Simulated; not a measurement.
# Sr2N4C2, PBE: a self-consistent calculation at fixed positions

Program: an electronic-structure code (development build), plane waves with its own PAW datasets. The cell is strained, with displaced atoms. It was generated, and needn't be a real material.

## Input

Lengths are in Å, energies in eV and positions fractional. Keys for the starting density, mixing and convergence are left out.

```yaml
crystal:
  lattice:
    - [6.041884, 3.459756, 0.000153]
    - [-2.007724, 3.448952, -0.01553]
    - [-2.000957, 1.130946, 5.043095]
  atoms:
    - { symbol: Sr, position: [0.2452, 0.245647, 0.503584] }
    - { symbol: Sr, position: [0.752391, 0.745278, 0.501632] }
    - { symbol: "N", position: [0.041136, 0.882307, 0.245666] }
    - { symbol: "N", position: [0.537108, 0.383313, 0.237825] }
    - { symbol: "N", position: [0.466791, 0.616863, 0.742397] }
    - { symbol: "N", position: [0.95491, 0.119612, 0.756515] }
    - { symbol: C, position: [0.995493, 0.011336, 0.991353] }
    - { symbol: C, position: [0.496618, 0.502417, 0.995725] }
kpoints:
  mp_grid: { grid: [3, 5, 4], shift: [0.5, 0.0, 0.0] }
magnetization:
  spin_polarized: false
scf:
  occupations: { method: gaussian, width: 0.1382 }
  lower_state_search: "off"
hamiltonian:
  pseudopotentials: { kind: paw }
  xc: pbe
basis:
  ecutwfc: 420
```

## Result

- Free energy: -9132.8589 eV per cell, -1141.6074 eV per atom (its zero depends on the PAW datasets)
- Energy extrapolated to zero smearing: -9132.8589 eV per cell
- Valence electrons: 48
- k-points at the start of the run: 31
- Spin: not polarised

Electrons near each atom are the smooth valence density's integral over a sphere (radii in Å: Sr 1.40, N 1.02, C 1.06). The spheres may overlap, only waves up to 11 Å⁻¹ are summed, and the values aren't ionic charges.

| Atom | Electrons |
|---|---|
| Sr 1 | 8.05 |
| Sr 2 | 8.05 |
| N 3 | 5.22 |
| N 4 | 5.33 |
| N 5 | 5.23 |
| N 6 | 5.43 |
| C 7 | 5.22 |
| C 8 | 5.10 |

Long-wave Fourier components of the smooth valence density, as the integral over the cell of the density times exp(-iG·r), in electrons:

| h k l | d, Å | Re | Im |
|---|---|---|---|
| 1 0 0 | 6.785 | 0.23 | 0.25 |
| 0 0 1 | 5.051 | -7.84 | 0.46 |
| 1 0 -1 | 4.571 | 0.22 | 0.21 |
| 0 1 0 | 3.721 | -0.07 | -0.17 |
| 0 1 1 | 3.702 | 0.29 | -0.50 |
| 1 0 1 | 3.676 | -0.46 | 0.12 |
| 2 0 0 | 3.393 | 7.74 | 0.08 |
| 1 -1 -1 | 3.380 | 7.16 | -0.13 |
| 1 1 0 | 3.370 | 7.72 | -0.52 |
| 1 -1 0 | 3.165 | 22.5 | 0.13 |
| 2 0 -1 | 3.163 | 21.6 | 0.18 |
| 1 1 1 | 3.133 | 21.4 | 0.48 |
| 2 -1 -1 | 2.622 | -0.13 | 0.76 |
| 2 1 0 | 2.606 | -0.19 | 0.15 |

This state isn't known to be the ground state.
